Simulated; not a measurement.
# S8Tl4Au2P2, a composed functional: a self-consistent calculation at fixed positions

Program: an electronic-structure code (development build), plane waves with its own PAW datasets. The cell is disordered. It was generated, and needn't be a real material.

## Input

Lengths are in Å, energies in eV and positions fractional. Keys for the starting density, mixing and convergence are left out.

```yaml
crystal:
  lattice:
    - [7.819612, 1.025758, 0.444239]
    - [-0.704866, 7.316714, -0.993966]
    - [-0.396085, 1.6798, 6.578341]
  atoms:
    - { symbol: S, position: [0.435683, 0.951159, 0.143853] }
    - { symbol: S, position: [0.815905, 0.614485, 0.175204] }
    - { symbol: S, position: [0.256744, 0.255648, 0.255192] }
    - { symbol: S, position: [0.514123, 0.329369, 0.990258] }
    - { symbol: Tl, position: [0.420671, 0.843573, 0.670859] }
    - { symbol: Tl, position: [0.046652, 0.694214, 0.823069] }
    - { symbol: S, position: [0.697026, 0.580066, 0.757662] }
    - { symbol: S, position: [0.542375, 0.215098, 0.530466] }
    - { symbol: Au, position: [0.463269, 0.569174, 0.30765] }
    - { symbol: Au, position: [0.159913, 0.096015, 0.89764] }
    - { symbol: P, position: [0.130706, 0.752612, 0.237789] }
    - { symbol: P, position: [0.859546, 0.309956, 0.987738] }
    - { symbol: Tl, position: [0.902167, 0.339767, 0.518672] }
    - { symbol: Tl, position: [0.780103, 0.991526, 0.291235] }
    - { symbol: S, position: [0.101233, 0.997943, 0.502132] }
    - { symbol: S, position: [0.301193, 0.429586, 0.686468] }
kpoints:
  mp_grid: { grid: [3, 3, 3], shift: [0.5, 0.5, 0.5] }
magnetization:
  spin_polarized: false
scf:
  occupations: { method: fermi_dirac }
  lower_state_search: "off"
hamiltonian:
  pseudopotentials: { kind: paw }
  xc: { exchange: r2scan, correlation: pbe }
basis:
  ecutwfc: 500
```

## Result

- Free energy: -80905.5906 eV per cell, -5056.5994 eV per atom (its zero depends on the PAW datasets)
- Energy extrapolated to zero smearing: -80905.4153 eV per cell
- Valence electrons: 148
- k-points at the start of the run: 14
- Spin: not polarised

Electrons near each atom are the smooth valence density's integral over a sphere (radii in Å: S 1.32, Tl 1.40, Au 1.40, P 1.39). The spheres may overlap, only waves up to 11 Å⁻¹ are summed, and the values aren't ionic charges.

| Atom | Electrons |
|---|---|
| S 1 | 5.02 |
| S 2 | 5.07 |
| S 3 | 4.93 |
| S 4 | 4.91 |
| Tl 5 | 11.13 |
| Tl 6 | 11.16 |
| S 7 | 5.07 |
| S 8 | 5.04 |
| Au 9 | 17.54 |
| Au 10 | 17.58 |
| P 11 | 3.88 |
| P 12 | 3.96 |
| Tl 13 | 11.15 |
| Tl 14 | 11.15 |
| S 15 | 5.11 |
| S 16 | 5.00 |

Long-wave Fourier components of the smooth valence density, as the integral over the cell of the density times exp(-iG·r), in electrons:

| h k l | d, Å | Re | Im |
|---|---|---|---|
| 1 0 0 | 7.894 | -2.09 | -13.3 |
| 0 1 0 | 7.362 | 0.21 | -0.60 |
| 0 0 1 | 6.750 | -3.91 | -1.54 |
| 1 1 0 | 5.447 | 12.8 | -19.2 |
| 1 -1 0 | 5.323 | 10.5 | -2.94 |
| 0 1 1 | 5.299 | 8.75 | 4.50 |
| 1 0 1 | 5.197 | 24.6 | 5.78 |
| 1 0 -1 | 5.066 | -5.53 | -25.0 |
| 0 1 -1 | 4.705 | 6.95 | -5.22 |
| 1 1 1 | 4.477 | 5.03 | -10.1 |
| 1 -1 -1 | 4.326 | -7.78 | -6.40 |
| 1 -1 1 | 4.047 | 28.1 | -30.8 |
| 1 1 -1 | 4.036 | -22.4 | 9.13 |
| 2 0 0 | 3.947 | 11.3 | 6.85 |

This state isn't known to be the ground state.
